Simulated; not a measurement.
# F6CrRb2K, PBE: a self-consistent calculation at fixed positions

Program: an electronic-structure code (development build), plane waves with its own PAW datasets. The cell is a crystal's, with a point defect. It was generated, and needn't be a real material.

## Input

Lengths are in Å, energies in eV and positions fractional. Keys for the starting density, mixing and convergence are left out.

```yaml
crystal:
  lattice:
    - [-0.026482, 4.421381, 4.351298]
    - [4.268762, -0.018031, 4.342846]
    - [4.31969, 4.463858, -0.068959]
  atoms:
    - { symbol: F, position: [0.796791, 0.193081, 0.201747] }
    - { symbol: F, position: [0.221275, 0.793093, 0.235279] }
    - { symbol: F, position: [0.22994, 0.777528, 0.763161] }
    - { symbol: F, position: [0.76379, 0.218066, 0.797775] }
    - { symbol: Cr, position: [0.195015, 0.193719, 0.795311], spin: 3.0 }
    - { symbol: F, position: [0.797348, 0.773898, 0.207788] }
    - { symbol: Rb, position: [0.262688, 0.251422, 0.244256] }
    - { symbol: Rb, position: [0.729604, 0.739039, 0.780433] }
    - { symbol: K, position: [0.488508, 0.508109, 0.508134] }
    - { symbol: F, position: [0.009041, 0.014483, 0.968398] }
kpoints:
  mp_grid: { grid: [4, 4, 4], shift: [0.0, 0.0, 0.5] }
magnetization:
  spin_polarized: true
scf:
  occupations: { method: fermi_dirac }
hamiltonian:
  pseudopotentials: { kind: paw }
  xc: pbe
total_charge: -2
basis:
  ecutwfc: 420
```

## Result

- Free energy: -16283.8330 eV per cell, -1628.3833 eV per atom (its zero depends on the PAW datasets)
- Energy extrapolated to zero smearing: -16283.8208 eV per cell
- Valence electrons: 85
- k-points at the start of the run: 32
- Spin: collinear
- Total spin moment of the cell: about 4.9 μB

Electrons near each atom are the smooth valence density's integral over a sphere (radii in Å: F 0.96, Cr 1.40, Rb 1.40, K 1.40). The spheres may overlap, only waves up to 11 Å⁻¹ are summed, and the values aren't ionic charges. The spin moments are the program's own, from other spheres that don't overlap.

| Atom | Electrons | Spin moment, μB |
|---|---|---|
| F 1 | 6.72 | 0.04 |
| F 2 | 6.71 | 0.03 |
| F 3 | 6.74 | 0.03 |
| F 4 | 6.72 | 0.04 |
| Cr 5 | 14.35 | 2.31 |
| F 6 | 6.69 | -0.01 |
| Rb 7 | 7.53 | 0.06 |
| Rb 8 | 7.53 | 0.06 |
| K 9 | 8.12 | 0.02 |
| F 10 | 6.94 | 0.09 |

Long-wave Fourier components of the smooth valence density, as its integral over the cell times exp(-iG·r), in electrons:

| h k l | d, Å | Re | Im |
|---|---|---|---|
| 0 0 1 | 5.119 | 10.8 | 6.53 |
| 1 0 0 | 5.054 | 8.42 | -5.89 |
| 0 1 0 | 5.039 | 10.4 | -4.62 |
| 1 1 1 | 5.013 | 10.1 | -3.56 |
| 1 0 1 | 4.451 | 19.3 | 3.15 |
| 1 1 0 | 4.381 | 12.0 | -5.62 |
| 0 1 1 | 4.307 | 20.0 | -1.97 |
| 0 1 -1 | 3.144 | 7.15 | -5.03 |
| 1 1 2 | 3.104 | 13.6 | 1.60 |
| 2 1 1 | 3.101 | 7.51 | -3.00 |
| 1 0 -1 | 3.099 | 7.22 | 1.14 |
| 1 -1 0 | 3.087 | 13.9 | 0.68 |
| 1 2 1 | 3.044 | 8.24 | -8.84 |
| 1 0 2 | 2.691 | -0.84 | 6.47 |

This state isn't known to be the ground state.
